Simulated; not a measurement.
# BiRbBaSb2, r2SCAN: a self-consistent calculation at fixed positions

Program: an electronic-structure code (development build), plane waves with its own PAW datasets. The cell is a crystal's, with a point defect. It was generated, and needn't be a real material.

## Input

Lengths are in Å, energies in eV and positions fractional. Keys for the starting density, mixing and convergence are left out.

```yaml
crystal:
  lattice:
    - [-2.34371, 3.708022, 4.996798]
    - [4.8216, -0.031929, 0.089887]
    - [2.292599, 3.781039, -5.078293]
  atoms:
    - { symbol: Bi, position: [0.020252, 0.001327, 0.016662] }
    - { symbol: Rb, position: [0.711036, 0.199382, 0.288253] }
    - { symbol: Ba, position: [0.277511, 0.782262, 0.710413] }
    - { symbol: Sb, position: [0.702322, 0.503974, 0.692077] }
    - { symbol: Sb, position: [0.311878, 0.507239, 0.311175] }
kpoints:
  mp_grid: { grid: [3, 4, 3], shift: [0.0, 0.5, 0.5] }
magnetization:
  spin_polarized: false
scf:
  occupations: { method: methfessel_paxton, width: 0.2259 }
  lower_state_search: "off"
hamiltonian:
  pseudopotentials: { kind: paw }
  xc: r2scan
basis:
  ecutwfc: 500
```

## Result

- Free energy: -34654.9948 eV per cell, -6930.9990 eV per atom (its zero depends on the PAW datasets)
- Energy extrapolated to zero smearing: -34654.9953 eV per cell
- Valence electrons: 64
- k-points at the start of the run: 18
- Spin: not polarised

Electrons near each atom are the smooth valence density's integral over a sphere (radii in Å: Bi 1.40, Rb 1.40, Ba 1.40, Sb 1.40). The spheres may overlap, only waves up to 11 Å⁻¹ are summed, and the values aren't ionic charges.

| Atom | Electrons |
|---|---|
| Bi 1 | 12.76 |
| Rb 2 | 7.51 |
| Ba 3 | 7.35 |
| Sb 4 | 13.11 |
| Sb 5 | 13.12 |

Long-wave Fourier components of the smooth valence density, as its integral over the cell times exp(-iG·r), in electrons:

| h k l | d, Å | Re | Im |
|---|---|---|---|
| 0 0 1 | 6.088 | -0.49 | -1.06 |
| 1 0 0 | 5.968 | 0.73 | -1.39 |
| 1 0 -1 | 5.079 | 24.3 | -1.52 |
| 0 1 0 | 4.417 | -9.07 | 0.59 |
| 1 -1 -1 | 4.293 | -9.76 | -0.58 |
| 1 -1 0 | 4.076 | 6.64 | -1.04 |
| 0 1 1 | 4.029 | 7.68 | -2.22 |
| 1 0 1 | 3.744 | 3.57 | -0.99 |
| 0 1 -1 | 3.247 | 22.6 | 1.37 |
| 1 1 0 | 3.187 | 22.1 | -0.61 |
| 1 -1 -2 | 3.127 | 22.8 | 0.92 |
| 2 -1 -1 | 3.115 | 20.9 | -0.99 |
| 1 0 -2 | 3.110 | 6.03 | 0.35 |
| 2 0 -1 | 3.061 | 7.15 | -1.06 |

This state isn't known to be the ground state.
